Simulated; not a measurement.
# Cs2IrCl6, r2SCAN +U: a self-consistent calculation at fixed positions

Program: an electronic-structure code (development build), plane waves with its own PAW datasets. The cell is a known structure type with other elements put in, at an estimated volume. It was generated, and needn't be a real material.

## Input

Lengths are in Å, energies in eV and positions fractional. Keys for the starting density, mixing and convergence are left out.

```yaml
crystal:
  lattice:
    - [0.0, 5.120565, 5.120565]
    - [5.120565, 0.0, 5.120565]
    - [5.120565, 5.120565, 0.0]
  atoms:
    - { symbol: Cs, position: [0.25, 0.25, 0.25] }
    - { symbol: Cs, position: [0.75, 0.75, 0.75] }
    - { symbol: Ir, position: [0.0, 0.0, 0.0] }
    - { symbol: Cl, position: [0.76, 0.24, 0.24] }
    - { symbol: Cl, position: [0.24, 0.76, 0.24] }
    - { symbol: Cl, position: [0.24, 0.76, 0.76] }
    - { symbol: Cl, position: [0.76, 0.24, 0.76] }
    - { symbol: Cl, position: [0.24, 0.24, 0.76] }
    - { symbol: Cl, position: [0.76, 0.76, 0.24] }
kpoints:
  mp_grid: { grid: [3, 3, 3], shift: [0.0, 0.0, 0.0] }
magnetization:
  spin_polarized: false
scf:
  occupations: { method: fermi_dirac }
  lower_state_search: "off"
hamiltonian:
  pseudopotentials: { kind: paw }
  xc: r2scan
  hubbard: { projectors: atomic, sites: [{ species: Ir, l: d, u_eff: 0.76 }] }
basis:
  ecutwfc: 500
```

## Result

- Free energy: -29834.0378 eV per cell, -3314.8931 eV per atom (its zero depends on the PAW datasets)
- Energy extrapolated to zero smearing: -29833.9192 eV per cell
- Valence electrons: 77
- k-points at the start of the run: 4
- Spin: not polarised

Electrons near each atom are the smooth valence density's integral over a sphere (radii in Å: Cs 1.40, Ir 1.40, Cl 1.28). The spheres may overlap, only waves up to 11 Å⁻¹ are summed, and the values aren't ionic charges.

| Atom | Electrons |
|---|---|
| Cs 1 | 6.68 |
| Cs 2 | 6.68 |
| Ir 3 | 15.63 |
| Cl 4 | 6.17 |
| Cl 5 | 6.17 |
| Cl 6 | 6.17 |
| Cl 7 | 6.17 |
| Cl 8 | 6.17 |
| Cl 9 | 6.17 |

Eigenvalues of the Hubbard occupation matrices (for one spin):

- Ir 3 5d: 0.63 0.63 0.93 0.93 0.93

Long-wave Fourier components of the smooth valence density, as its integral over the cell times exp(-iG·r), in electrons:

| h k l | d, Å | Re | Im |
|---|---|---|---|
| 0 1 0 | 5.913 | 16.7 | 0.00 |
| 1 0 0 | 5.913 | 16.7 | 0.00 |
| 1 1 1 | 5.913 | 16.7 | 0.00 |
| 0 0 1 | 5.913 | 16.7 | 0.00 |
| 0 1 1 | 5.121 | 13.1 | 0.00 |
| 1 0 1 | 5.121 | 13.1 | 0.00 |
| 1 1 0 | 5.121 | 13.1 | 0.00 |
| 1 -1 0 | 3.621 | 10.9 | 0.00 |
| 1 2 1 | 3.621 | 10.9 | 0.00 |
| 2 1 1 | 3.621 | 10.9 | 0.00 |
| 0 1 -1 | 3.621 | 10.9 | 0.00 |
| 1 0 -1 | 3.621 | 10.9 | 0.00 |
| 1 1 2 | 3.621 | 10.9 | 0.00 |
| 0 2 1 | 3.088 | 9.61 | 0.00 |

This state isn't known to be the ground state.
